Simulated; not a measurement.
# B4Ir3Eu2, a composed functional: a self-consistent calculation at fixed positions

Program: an electronic-structure code (development build), plane waves with its own PAW datasets. The cell is a crystal's, with a point defect. It was generated, and needn't be a real material.

## Input

Lengths are in Å, energies in eV and positions fractional. Keys for the starting density, mixing and convergence are left out.

```yaml
crystal:
  lattice:
    - [0.069871, 4.552141, 2.937707]
    - [-0.034904, -4.60224, 3.015538]
    - [5.307988, 0.084889, -2.945597]
  atoms:
    - { symbol: B, position: [0.69307, 0.785909, 0.251038] }
    - { symbol: B, position: [0.069167, 0.465148, 0.274724] }
    - { symbol: B, position: [0.318458, 0.175212, 0.735155] }
    - { symbol: B, position: [0.941963, 0.518793, 0.734433] }
    - { symbol: Ir, position: [0.720807, 0.490369, 0.999988] }
    - { symbol: Ir, position: [0.002232, 0.783052, 0.501705] }
    - { symbol: Ir, position: [0.241839, 0.510482, 0.022648] }
    - { symbol: Eu, position: [0.40474, 0.13424, 0.256861] }
    - { symbol: Eu, position: [0.633298, 0.867963, 0.755045] }
kpoints:
  mp_grid: { grid: [4, 4, 4], shift: [0.5, 0.5, 0.5] }
magnetization:
  spin_polarized: false
scf:
  occupations: { method: fermi_dirac, width: 0.0119 }
  lower_state_search: "off"
hamiltonian:
  pseudopotentials: { kind: paw }
  xc:
    exchange: { pbe: { weight: 1.0, kappa: 0.52, mu: 0.2442 } }
    correlation: pbe
basis:
  ecutwfc: 420
```

## Result

- Free energy: -54043.4756 eV per cell, -6004.8306 eV per atom (its zero depends on the PAW datasets)
- Energy extrapolated to zero smearing: -54043.4646 eV per cell
- Valence electrons: 97
- k-points at the start of the run: 32
- Spin: not polarised

Electrons near each atom are the smooth valence density's integral over a sphere (radii in Å: B 1.15, Ir 1.40, Eu 1.40). The spheres may overlap, only waves up to 11 Å⁻¹ are summed, and the values aren't ionic charges.

| Atom | Electrons |
|---|---|
| B 1 | 3.31 |
| B 2 | 2.95 |
| B 3 | 3.18 |
| B 4 | 2.72 |
| Ir 5 | 16.54 |
| Ir 6 | 16.53 |
| Ir 7 | 16.40 |
| Eu 8 | 14.75 |
| Eu 9 | 14.77 |

Long-wave Fourier components of the smooth valence density, as its integral over the cell times exp(-iG·r), in electrons:

| h k l | d, Å | Re | Im |
|---|---|---|---|
| 0 0 1 | 5.324 | 13.0 | -1.82 |
| 1 -1 0 | 4.576 | 1.79 | -13.2 |
| 0 1 -1 | 4.552 | -13.1 | -14.5 |
| 0 1 0 | 4.543 | -9.38 | 13.0 |
| 1 0 0 | 4.528 | -5.24 | 1.77 |
| 1 0 -1 | 4.452 | 0.94 | -1.02 |
| 1 -1 1 | 3.510 | -17.6 | 14.1 |
| 1 -1 -1 | 3.432 | 13.8 | 9.58 |
| 1 1 -1 | 2.976 | -3.10 | -9.15 |
| 1 0 1 | 2.916 | -23.4 | 2.19 |
| 0 1 -2 | 2.903 | -28.1 | 6.14 |
| 0 1 1 | 2.897 | -32.7 | -6.91 |
| 1 0 -2 | 2.855 | 23.3 | -0.32 |
| 0 0 2 | 2.662 | 4.33 | -1.42 |

This state isn't known to be the ground state.
